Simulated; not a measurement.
# WSr2O6Co, r2SCAN +U: a self-consistent calculation at fixed positions

Program: an electronic-structure code (development build), plane waves with its own PAW datasets. The cell matches entry 1541622 of the Crystallography Open Database, at 0.978 times its volume per atom.

## Input

Lengths are in Å, energies in eV and positions fractional. Keys for the starting density, mixing and convergence are left out.

```yaml
crystal:
  lattice:
    - [0.0, 3.9230223, 3.9230223]
    - [3.9230223, 0.0, 3.9230223]
    - [3.9230223, 3.9230223, 0.0]
  atoms:
    - { symbol: W, position: [0.0, 0.0, 0.0] }
    - { symbol: Sr, position: [0.25, 0.25, 0.25] }
    - { symbol: Sr, position: [0.75, 0.75, 0.75] }
    - { symbol: O, position: [0.75, 0.25, 0.25] }
    - { symbol: O, position: [0.25, 0.75, 0.25] }
    - { symbol: O, position: [0.25, 0.75, 0.75] }
    - { symbol: O, position: [0.75, 0.25, 0.75] }
    - { symbol: O, position: [0.25, 0.25, 0.75] }
    - { symbol: O, position: [0.75, 0.75, 0.25] }
    - { symbol: Co, position: [0.5, 0.5, 0.5] }
kpoints:
  mp_grid: { grid: [4, 4, 4], shift: [0.0, 0.0, 0.0] }
magnetization:
  spin_polarized: true
scf:
  occupations: { method: fermi_dirac }
hamiltonian:
  pseudopotentials: { kind: paw }
  xc: r2scan
  hubbard:
    projectors: all-electron-ortho-atomic
    sites: [{ species: Co, l: d, u_eff: 3.13 }]
basis:
  ecutwfc: 500
```

## Result

- Free energy: -26059.9481 eV per cell, -2605.9948 eV per atom (its zero depends on the PAW datasets)
- Energy extrapolated to zero smearing: -26059.9479 eV per cell
- Valence electrons: 87
- k-points at the start of the run: 36 (the crystal's symmetry wasn't imposed)
- Spin: collinear
- Total spin moment of the cell: about 3.0 μB

Electrons near each atom are the smooth valence density's integral over a sphere (radii in Å: W 1.40, Sr 1.40, O 0.95, Co 1.39). The spheres may overlap, only waves up to 11 Å⁻¹ are summed, and the values aren't ionic charges. The spin moments are the program's own, from other spheres that don't overlap.

| Atom | Electrons | Spin moment, μB |
|---|---|---|
| W 1 | 13.16 | 0.02 |
| Sr 2 | 8.02 | 0.00 |
| Sr 3 | 8.02 | 0.00 |
| O 4 | 5.79 | 0.04 |
| O 5 | 5.79 | 0.04 |
| O 6 | 5.79 | 0.04 |
| O 7 | 5.79 | 0.04 |
| O 8 | 5.79 | 0.04 |
| O 9 | 5.79 | 0.04 |
| Co 10 | 17.29 | 2.58 |

Eigenvalues of the Hubbard occupation matrices (spin up; spin down):

- Co 10 3d: 0.99 0.99 0.99 0.99 0.99; 0.06 0.14 0.14 0.96 0.96

Long-wave Fourier components of the smooth valence density, as its integral over the cell times exp(-iG·r), in electrons:

| h k l | d, Å | Re | Im |
|---|---|---|---|
| 0 0 1 | 4.530 | -4.56 | 0.00 |
| 0 1 0 | 4.530 | -4.54 | 0.00 |
| 1 0 0 | 4.530 | -4.54 | 0.00 |
| 1 1 1 | 4.530 | -4.54 | 0.00 |
| 0 1 1 | 3.923 | 21.2 | 0.00 |
| 1 0 1 | 3.923 | 21.2 | 0.00 |
| 1 1 0 | 3.923 | 21.2 | 0.00 |
| 1 2 1 | 2.774 | 18.2 | 0.00 |
| 2 1 1 | 2.774 | 18.2 | 0.00 |
| 0 1 -1 | 2.774 | 18.2 | 0.00 |
| 1 0 -1 | 2.774 | 18.2 | 0.00 |
| 1 1 2 | 2.774 | 18.2 | 0.00 |
| 1 -1 0 | 2.774 | 18.2 | 0.00 |
| 0 1 2 | 2.366 | -5.72 | 0.00 |

This state isn't known to be the ground state.
